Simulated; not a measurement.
# O7SrTa2Li2, LDA with spin-orbit coupling: a self-consistent calculation at fixed positions

Program: an electronic-structure code (development build), plane waves with its own PAW datasets. The cell is a known structure type with other elements put in, at an estimated volume. It was generated, and needn't be a real material.

## Input

Lengths are in Å, energies in eV and positions fractional. Keys for the starting density, mixing and convergence are left out.

```yaml
crystal:
  lattice:
    - [-2.799048, 2.802751, 0.0]
    - [2.799048, 0.0, 9.012256]
    - [2.799048, 2.802751, 0.0]
  atoms:
    - { symbol: O, position: [0.2855, 0.571, 0.7145] }
    - { symbol: O, position: [0.7145, 0.429, 0.2855] }
    - { symbol: Sr, position: [0.0, 0.0, 0.0] }
    - { symbol: O, position: [0.5, 0.0, 0.5] }
    - { symbol: Ta, position: [0.38456, 0.76912, 0.61544] }
    - { symbol: Ta, position: [0.61544, 0.23088, 0.38456] }
    - { symbol: Li, position: [0.25, 0.5, 0.25] }
    - { symbol: Li, position: [0.75, 0.5, 0.75] }
    - { symbol: O, position: [0.1073, 0.2146, 0.3927] }
    - { symbol: O, position: [0.3927, 0.7854, 0.1073] }
    - { symbol: O, position: [0.8927, 0.7854, 0.6073] }
    - { symbol: O, position: [0.6073, 0.2146, 0.8927] }
kpoints:
  mp_grid: { grid: [5, 2, 5], shift: [0.0, 0.0, 0.0] }
magnetization:
  noncollinear: true
  spin_orbit: true
scf:
  occupations: { method: fermi_dirac, width: 0.0135 }
hamiltonian:
  pseudopotentials: { kind: paw_fr }
  xc: lda
basis:
  ecutwfc: 420
```

## Result

- Free energy: -27160.3111 eV per cell, -2263.3593 eV per atom (its zero depends on the PAW datasets)
- Energy extrapolated to zero smearing: -27160.3111 eV per cell
- Valence electrons: 84
- k-points at the start of the run: 18
- Spin: spinor wavefunctions, with every site's spin moment under 0.01 μB

Electrons near each atom are the smooth valence density's integral over a sphere (radii in Å: O 0.95, Sr 1.40, Ta 1.40, Li 1.40). The spheres may overlap, only waves up to 11 Å⁻¹ are summed, and the values aren't ionic charges.

| Atom | Electrons |
|---|---|
| O 1 | 5.81 |
| O 2 | 5.81 |
| Sr 3 | 8.05 |
| O 4 | 5.73 |
| Ta 5 | 12.28 |
| Ta 6 | 12.28 |
| Li 7 | 3.15 |
| Li 8 | 3.15 |
| O 9 | 5.77 |
| O 10 | 5.77 |
| O 11 | 5.77 |
| O 12 | 5.77 |

Long-wave Fourier components of the smooth valence density, as its integral over the cell times exp(-iG·r), in electrons:

| h k l | d, Å | Re | Im |
|---|---|---|---|
| 0 1 0 | 9.012 | 6.69 | 0.00 |
| 0 2 0 | 4.506 | -13.6 | 0.00 |
| 0 0 1 | 3.869 | -13.6 | 0.00 |
| 0 1 1 | 3.869 | -13.6 | 0.00 |
| 1 0 0 | 3.869 | -13.6 | 0.00 |
| 1 -1 0 | 3.869 | -13.6 | 0.00 |
| 0 1 -1 | 3.307 | 14.4 | 0.00 |
| 0 2 1 | 3.307 | 14.4 | 0.00 |
| 1 1 0 | 3.307 | 14.4 | 0.00 |
| 1 -2 0 | 3.307 | 14.4 | 0.00 |
| 0 3 0 | 3.004 | -12.3 | 0.00 |
| 1 0 1 | 2.803 | 8.35 | 0.00 |
| 1 -1 -1 | 2.799 | 8.33 | 0.00 |
| 1 1 1 | 2.676 | 1.79 | 0.00 |

This state isn't known to be the ground state.
